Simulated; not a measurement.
# Si8Ni4, PBE: a self-consistent calculation at fixed positions

Program: an electronic-structure code (development build), plane waves with its own PAW datasets. The cell is disordered. It was generated, and needn't be a real material.

## Input

Lengths are in Å, energies in eV and positions fractional. Keys for the starting density, mixing and convergence are left out.

```yaml
crystal:
  lattice:
    - [5.648686, -0.132658, 0.581538]
    - [-0.181469, 5.397476, -0.02733]
    - [-0.596975, -0.193077, 6.913538]
  atoms:
    - { symbol: Si, position: [0.860581, 0.388853, 0.753979] }
    - { symbol: Si, position: [0.857308, 0.985066, 0.550327] }
    - { symbol: Si, position: [0.875558, 0.348256, 0.321668] }
    - { symbol: Si, position: [0.173026, 0.698129, 0.424525] }
    - { symbol: Ni, position: [0.496467, 0.528984, 0.174038] }
    - { symbol: Ni, position: [0.372451, 0.012912, 0.164515] }
    - { symbol: Ni, position: [0.17813, 0.007789, 0.814574] }
    - { symbol: Ni, position: [0.667145, 0.828526, 0.879865] }
    - { symbol: Si, position: [0.572488, 0.605276, 0.546955] }
    - { symbol: Si, position: [0.281688, 0.533337, 0.838979] }
    - { symbol: Si, position: [0.4479, 0.147795, 0.522718] }
    - { symbol: Si, position: [0.90923, 0.90133, 0.191126] }
kpoints:
  mp_grid: { grid: [3, 4, 3], shift: [0.0, 0.5, 0.5] }
magnetization:
  spin_polarized: false
scf:
  occupations: { method: fermi_dirac }
  lower_state_search: "off"
hamiltonian:
  pseudopotentials: { kind: paw }
  xc: pbe
basis:
  ecutwfc: 420
```

## Result

- Free energy: -28439.9112 eV per cell, -2369.9926 eV per atom (its zero depends on the PAW datasets)
- Energy extrapolated to zero smearing: -28439.7914 eV per cell
- Valence electrons: 104
- k-points at the start of the run: 18
- Spin: not polarised

Electrons near each atom are the smooth valence density's integral over a sphere (radii in Å: Si 1.40, Ni 1.38). The spheres may overlap, only waves up to 11 Å⁻¹ are summed, and the values aren't ionic charges.

| Atom | Electrons |
|---|---|
| Si 1 | 3.02 |
| Si 2 | 3.46 |
| Si 3 | 3.14 |
| Si 4 | 3.27 |
| Ni 5 | 17.27 |
| Ni 6 | 17.23 |
| Ni 7 | 17.28 |
| Ni 8 | 17.32 |
| Si 9 | 3.43 |
| Si 10 | 3.03 |
| Si 11 | 3.12 |
| Si 12 | 3.12 |

Long-wave Fourier components of the smooth valence density, as its integral over the cell times exp(-iG·r), in electrons:

| h k l | d, Å | Re | Im |
|---|---|---|---|
| 0 0 1 | 6.938 | 25.2 | -1.51 |
| 1 0 0 | 5.670 | -25.6 | -9.87 |
| 0 1 0 | 5.389 | 21.6 | 15.7 |
| 1 0 1 | 4.424 | -19.6 | 18.1 |
| 1 0 -1 | 4.358 | -8.88 | -24.2 |
| 0 1 -1 | 4.317 | 17.3 | -6.21 |
| 0 1 1 | 4.198 | 5.32 | 26.4 |
| 1 -1 0 | 4.022 | 19.5 | -7.68 |
| 1 1 0 | 3.800 | -2.40 | -24.5 |
| 1 -1 1 | 3.530 | 5.79 | 7.32 |
| 0 0 2 | 3.469 | -23.8 | 1.04 |
| 1 -1 -1 | 3.432 | 15.4 | -6.29 |
| 1 1 -1 | 3.347 | -10.7 | -2.91 |
| 1 1 1 | 3.319 | -5.03 | -19.5 |

This state isn't known to be the ground state.
